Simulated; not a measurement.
# Cl2O2Sc2, r2SCAN: a self-consistent calculation at fixed positions

Program: an electronic-structure code (development build), plane waves with its own PAW datasets. The cell is a known structure type with other elements put in, at an estimated volume, with no exact symmetry. It was generated, and needn't be a real material.

## Input

Lengths are in Å, energies in eV and positions fractional. Keys for the starting density, mixing and convergence are left out.

```yaml
crystal:
  lattice:
    - [3.53145099, -0.03337799, 0.03068617]
    - [-0.03717418, 3.86759091, -0.08814836]
    - [0.07519251, -0.19393929, 8.69323153]
  atoms:
    - { symbol: Cl, position: [0.225892, 0.224443, 0.173051] }
    - { symbol: Cl, position: [0.753658, 0.733825, 0.828313] }
    - { symbol: O, position: [0.756801, 0.756652, 0.460233] }
    - { symbol: O, position: [0.209159, 0.254881, 0.525085] }
    - { symbol: Sc, position: [0.751541, 0.270279, 0.402291] }
    - { symbol: Sc, position: [0.253694, 0.786948, 0.610203] }
kpoints:
  mp_grid: { grid: [5, 5, 2], shift: [0.5, 0.5, 0.0] }
magnetization:
  spin_polarized: false
scf:
  occupations: { method: fermi_dirac }
  lower_state_search: "off"
hamiltonian:
  pseudopotentials: { kind: paw }
  xc: r2scan
basis:
  ecutwfc: 500
```

## Result

- Free energy: -7599.1697 eV per cell, -1266.5283 eV per atom (its zero depends on the PAW datasets)
- Energy extrapolated to zero smearing: -7599.1697 eV per cell
- Valence electrons: 48
- k-points at the start of the run: 26
- Spin: not polarised

Electrons near each atom are the smooth valence density's integral over a sphere (radii in Å: Cl 1.28, O 0.95, Sc 1.40). The spheres may overlap, only waves up to 11 Å⁻¹ are summed, and the values aren't ionic charges.

| Atom | Electrons |
|---|---|
| Cl 1 | 6.21 |
| Cl 2 | 6.21 |
| O 3 | 5.82 |
| O 4 | 5.84 |
| Sc 5 | 10.14 |
| Sc 6 | 9.76 |

Long-wave Fourier components of the smooth valence density, as its integral over the cell times exp(-iG·r), in electrons:

| h k l | d, Å | Re | Im |
|---|---|---|---|
| 0 0 1 | 8.686 | -21.1 | -0.02 |
| 0 0 2 | 4.343 | 8.20 | 0.60 |
| 0 1 0 | 3.864 | 1.07 | -0.12 |
| 0 1 -1 | 3.591 | 13.7 | 0.12 |
| 1 0 0 | 3.531 | 2.18 | 0.23 |
| 0 1 1 | 3.473 | -14.2 | 1.01 |
| 1 0 1 | 3.290 | 1.93 | -0.82 |
| 1 0 -1 | 3.252 | -4.01 | 0.07 |
| 0 1 -2 | 2.953 | -2.71 | 1.41 |
| 0 0 3 | 2.895 | -9.40 | -1.49 |
| 0 1 2 | 2.825 | 2.64 | -3.82 |
| 1 0 2 | 2.762 | -18.7 | 0.31 |
| 1 0 -2 | 2.717 | 20.1 | 1.10 |
| 1 -1 0 | 2.631 | 2.81 | -0.97 |

This state isn't known to be the ground state.
